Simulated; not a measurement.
# PbO3Mn, ωPBEh: a self-consistent calculation at fixed positions

Program: an electronic-structure code (development build), plane waves with its own PAW datasets. The cell is a known structure type with other elements put in, at an estimated volume. It was generated, and needn't be a real material.

## Input

Lengths are in Å, energies in eV and positions fractional. Keys for the starting density, mixing and convergence are left out.

```yaml
crystal:
  lattice:
    - [2.890966, 2.894402, 0.0]
    - [2.890966, -2.894402, 0.0]
    - [0.0, 0.0, -4.058151]
  atoms:
    - { symbol: Pb, position: [0.0, 0.0, 0.0], spin: 0.0 }
    - { symbol: O, position: [0.482, 0.038, 0.5], spin: 0.0 }
    - { symbol: O, position: [0.962, 0.518, 0.5], spin: 0.0 }
    - { symbol: O, position: [0.48, 0.52, 0.0], spin: 0.0 }
    - { symbol: Mn, position: [0.469, 0.531, 0.5], spin: 4.5 }
kpoints:
  mp_grid: { grid: [3, 3, 3], shift: [0, 0, 0] }
magnetization:
  spin_polarized: true
scf:
  occupations: { method: fermi_dirac }
hamiltonian:
  pseudopotentials: { kind: paw }
  xc: wpbeh
basis:
  ecutwfc: 420
```

## Result

The hybrid ran on the mesh above. Its free energy and density were then corrected to a 5×5×5 mesh, by adding the change that a PBE run showed between the two meshes.

- Free energy: -17496.9301 eV per cell, -3499.3860 eV per atom (its zero depends on the PAW datasets)
- Valence electrons: 47
- k-points at the start of the run: 8
- Spin: collinear
- Total spin moment of the cell: about 3.0 μB

Electrons near each atom are the smooth valence density's integral over a sphere (radii in Å: Pb 1.40, O 0.95, Mn 1.40). The spheres may overlap, only waves up to 11 Å⁻¹ are summed, and the values aren't ionic charges. The spin moments are the program's own, from other spheres that don't overlap.

| Atom | Electrons | Spin moment, μB |
|---|---|---|
| Pb 1 | 11.63 | -0.05 |
| O 2 | 5.58 | -0.22 |
| O 3 | 5.58 | -0.22 |
| O 4 | 5.60 | -0.18 |
| Mn 5 | 14.56 | 3.29 |

Long-wave Fourier components of the smooth valence density, as its integral over the cell times exp(-iG·r), in electrons:

| h k l | d, Å | Re | Im |
|---|---|---|---|
| 0 1 0 | 4.091 | -7.31 | 2.27 |
| 1 0 0 | 4.091 | -7.31 | -2.27 |
| 0 0 1 | 4.058 | -7.44 | 0.00 |
| 1 -1 0 | 2.894 | 12.3 | 1.83 |
| 1 1 0 | 2.891 | 12.7 | 0.00 |
| 0 1 1 | 2.881 | 12.5 | -0.82 |
| 0 1 -1 | 2.881 | 12.5 | -0.82 |
| 1 0 1 | 2.881 | 12.5 | 0.82 |
| 1 0 -1 | 2.881 | 12.5 | 0.82 |
| 1 -1 1 | 2.356 | 8.05 | 0.17 |
| 1 -1 -1 | 2.356 | 8.05 | 0.17 |
| 1 1 1 | 2.355 | 7.90 | 0.00 |
| 1 1 -1 | 2.355 | 7.90 | 0.00 |
| 0 2 0 | 2.045 | 20.3 | -5.78 |

This state isn't known to be the ground state.
